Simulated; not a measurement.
# BiSm, a composed functional: a self-consistent calculation at fixed positions

Program: an electronic-structure code (development build), plane waves with its own PAW datasets. The cell is a known structure type with other elements put in, at an estimated volume. It was generated, and needn't be a real material.

## Input

Lengths are in Å, energies in eV and positions fractional. Keys for the starting density, mixing and convergence are left out.

```yaml
crystal:
  lattice:
    - [0.0, 3.257847, 3.257847]
    - [3.257847, 0.0, 3.257847]
    - [3.257847, 3.257847, 0.0]
  atoms:
    - { symbol: Bi, position: [0.0, 0.0, 0.0] }
    - { symbol: Sm, position: [0.5, 0.5, 0.5] }
kpoints:
  mp_grid: { grid: [5, 5, 5], shift: [0.0, 0.0, 0.0] }
magnetization:
  spin_polarized: false
scf:
  occupations: { method: fermi_dirac, width: 0.0276 }
  lower_state_search: standard
hamiltonian:
  pseudopotentials: { kind: paw }
  xc: { exchange: r2scan, correlation: pbe }
basis:
  ecutwfc: 500
```

## Result

- Free energy: -20663.4776 eV per cell, -10331.7388 eV per atom (its zero depends on the PAW datasets)
- Energy extrapolated to zero smearing: -20663.4702 eV per cell
- Valence electrons: 31
- k-points at the start of the run: 63 (the crystal's symmetry wasn't imposed)
- Spin: not polarised

Electrons near each atom are the smooth valence density's integral over a sphere (radii in Å: Bi 1.40, Sm 1.40). The spheres may overlap, only waves up to 11 Å⁻¹ are summed, and the values aren't ionic charges.

| Atom | Electrons |
|---|---|
| Bi 1 | 13.04 |
| Sm 2 | 13.61 |

Long-wave Fourier components of the smooth valence density, as its integral over the cell times exp(-iG·r), in electrons:

| h k l | d, Å | Re | Im |
|---|---|---|---|
| 0 0 1 | 3.762 | -0.55 | 0.00 |
| 0 1 0 | 3.762 | -0.58 | 0.00 |
| 1 0 0 | 3.762 | -0.55 | 0.00 |
| 1 1 1 | 3.762 | -0.55 | 0.00 |
| 0 1 1 | 3.258 | 17.9 | 0.00 |
| 1 0 1 | 3.258 | 17.9 | 0.00 |
| 1 1 0 | 3.258 | 17.9 | 0.00 |
| 1 2 1 | 2.304 | 11.9 | 0.00 |
| 2 1 1 | 2.304 | 11.9 | 0.00 |
| 0 1 -1 | 2.304 | 11.9 | 0.00 |
| 1 0 -1 | 2.304 | 11.9 | 0.00 |
| 1 1 2 | 2.304 | 11.9 | 0.00 |
| 1 -1 0 | 2.304 | 11.9 | 0.00 |
| 1 2 0 | 1.965 | -0.89 | 0.00 |

This state isn't known to be the ground state.
